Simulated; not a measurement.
# Rh2Ti2, a composed functional: a self-consistent calculation at fixed positions

Program: an electronic-structure code (development build), plane waves with its own PAW datasets. The cell matches entry 1539283 of the Crystallography Open Database, at 0.978 times its volume per atom.

## Input

Lengths are in Å, energies in eV and positions fractional. Keys for the starting density, mixing and convergence are left out.

```yaml
crystal:
  lattice:
    - [4.141787, 0.0, 0.0]
    - [0.0, 4.141787, 0.0]
    - [0.0, 0.0, 3.328913]
  atoms:
    - { symbol: Rh, position: [0.0, 0.0, 0.0], spin: 1.0 }
    - { symbol: Ti, position: [0.0, 0.5, 0.5], spin: -1.0 }
    - { symbol: Ti, position: [0.5, 0.0, 0.5], spin: 1.0 }
    - { symbol: Rh, position: [0.5, 0.5, 0.0], spin: -1.0 }
kpoints:
  mp_grid: { grid: [4, 4, 5], shift: [0, 0, 0] }
magnetization:
  spin_polarized: true
scf:
  occupations: { method: fermi_dirac }
hamiltonian:
  pseudopotentials: { kind: paw }
  xc:
    exchange: pbe
    correlation: pbe
    exx: { coeff: 0.446, omega: 0.321 }
basis:
  ecutwfc: 420
```

## Result

- Free energy: -17813.9065 eV per cell, -4453.4766 eV per atom (its zero depends on the PAW datasets)
- Energy extrapolated to zero smearing: -17813.8795 eV per cell
- Valence electrons: 58
- k-points at the start of the run: 27
- Spin: collinear
- Total spin moment of the cell: about -0.2 μB

Electrons near each atom are the smooth valence density's integral over a sphere (radii in Å: Rh 1.40, Ti 1.40). The spheres may overlap, only waves up to 11 Å⁻¹ are summed, and the values aren't ionic charges. The spin moments are the program's own, from other spheres that don't overlap.

| Atom | Electrons | Spin moment, μB |
|---|---|---|
| Rh 1 | 16.61 | 0.12 |
| Ti 2 | 11.03 | -0.17 |
| Ti 3 | 11.03 | -0.17 |
| Rh 4 | 16.61 | 0.12 |

Long-wave Fourier components of the smooth valence density, as its integral over the cell times exp(-iG·r), in electrons:

| h k l | d, Å | Re | Im |
|---|---|---|---|
| 0 0 1 | 3.329 | 7.72 | 0.00 |
| 1 1 0 | 2.929 | 7.05 | 0.00 |
| 1 -1 0 | 2.929 | 7.05 | 0.00 |
| 1 1 1 | 2.199 | 25.7 | 0.00 |
| 1 1 -1 | 2.199 | 25.7 | 0.00 |
| 1 -1 1 | 2.199 | 25.7 | 0.00 |
| 1 -1 -1 | 2.199 | 25.7 | 0.00 |
| 0 2 0 | 2.071 | 23.8 | 0.00 |
| 2 0 0 | 2.071 | 23.8 | 0.00 |
| 0 2 1 | 1.758 | 2.62 | 0.00 |
| 0 2 -1 | 1.758 | 2.62 | 0.00 |
| 2 0 1 | 1.758 | 2.62 | 0.00 |
| 2 0 -1 | 1.758 | 2.62 | 0.00 |
| 0 0 2 | 1.665 | 16.4 | 0.00 |

A later search on this cell and these settings reached a state 17 meV per atom lower, so the state above isn't the ground state.
